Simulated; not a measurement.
# N2Ti2I2, r2SCANh: a self-consistent calculation at fixed positions

Program: an electronic-structure code (development build), plane waves with its own PAW datasets. The cell is strained, with displaced atoms. It was generated, and needn't be a real material.

## Input

Lengths are in Å, energies in eV and positions fractional. Keys for the starting density, mixing and convergence are left out.

```yaml
crystal:
  lattice:
    - [4.06561, -0.065152, -0.041934]
    - [-0.05811, 3.516846, 0.012029]
    - [-0.095286, 0.030644, 9.467273]
  atoms:
    - { symbol: "N", position: [0.958283, 0.99696, 0.971042] }
    - { symbol: "N", position: [0.489848, 0.479314, 0.028947] }
    - { symbol: Ti, position: [0.00039, 0.469465, 0.080414] }
    - { symbol: Ti, position: [0.528355, 0.006734, 0.899448] }
    - { symbol: I, position: [0.997245, 0.008371, 0.324443] }
    - { symbol: I, position: [0.481422, 0.50829, 0.688448] }
kpoints:
  mp_grid: { grid: [3, 4, 1], shift: [0, 0, 0] }
magnetization:
  spin_polarized: false
scf:
  occupations: { method: fermi_dirac, width: 0.0252 }
hamiltonian:
  pseudopotentials: { kind: paw }
  xc: r2scanh
basis:
  ecutwfc: 500
```

## Result

The hybrid ran on the mesh above. Its free energy and density were then corrected to a 5×5×2 mesh, by adding the change that an r2SCAN run showed between the two meshes.

- Free energy: -20840.3413 eV per cell, -3473.3902 eV per atom (its zero depends on the PAW datasets)
- Valence electrons: 68
- k-points at the start of the run: 7
- Spin: not polarised

Electrons near each atom are the smooth valence density's integral over a sphere (radii in Å: N 1.02, Ti 1.40, I 1.40). The spheres may overlap, only waves up to 11 Å⁻¹ are summed, and the values aren't ionic charges.

| Atom | Electrons |
|---|---|
| N 1 | 5.00 |
| N 2 | 4.88 |
| Ti 3 | 11.13 |
| Ti 4 | 11.28 |
| I 5 | 15.13 |
| I 6 | 15.21 |

Long-wave Fourier components of the smooth valence density, as its integral over the cell times exp(-iG·r), in electrons:

| h k l | d, Å | Re | Im |
|---|---|---|---|
| 0 0 1 | 9.466 | 15.1 | 1.68 |
| 0 0 2 | 4.733 | -1.71 | 2.50 |
| 1 0 0 | 4.063 | 0.01 | 1.13 |
| 1 0 -1 | 3.761 | -0.76 | 31.5 |
| 1 0 1 | 3.707 | -0.05 | -26.4 |
| 0 1 0 | 3.515 | 0.20 | -2.34 |
| 0 1 1 | 3.302 | -2.81 | -12.4 |
| 0 1 -1 | 3.289 | 0.52 | 8.50 |
| 0 0 3 | 3.155 | 24.4 | -2.81 |
| 1 0 -2 | 3.114 | 5.51 | -3.11 |
| 1 0 2 | 3.053 | 0.19 | 6.65 |
| 0 1 2 | 2.830 | -0.53 | 27.7 |
| 0 1 -2 | 2.814 | -0.04 | -30.0 |
| 1 -1 0 | 2.702 | 11.6 | 4.95 |

This state isn't known to be the ground state.
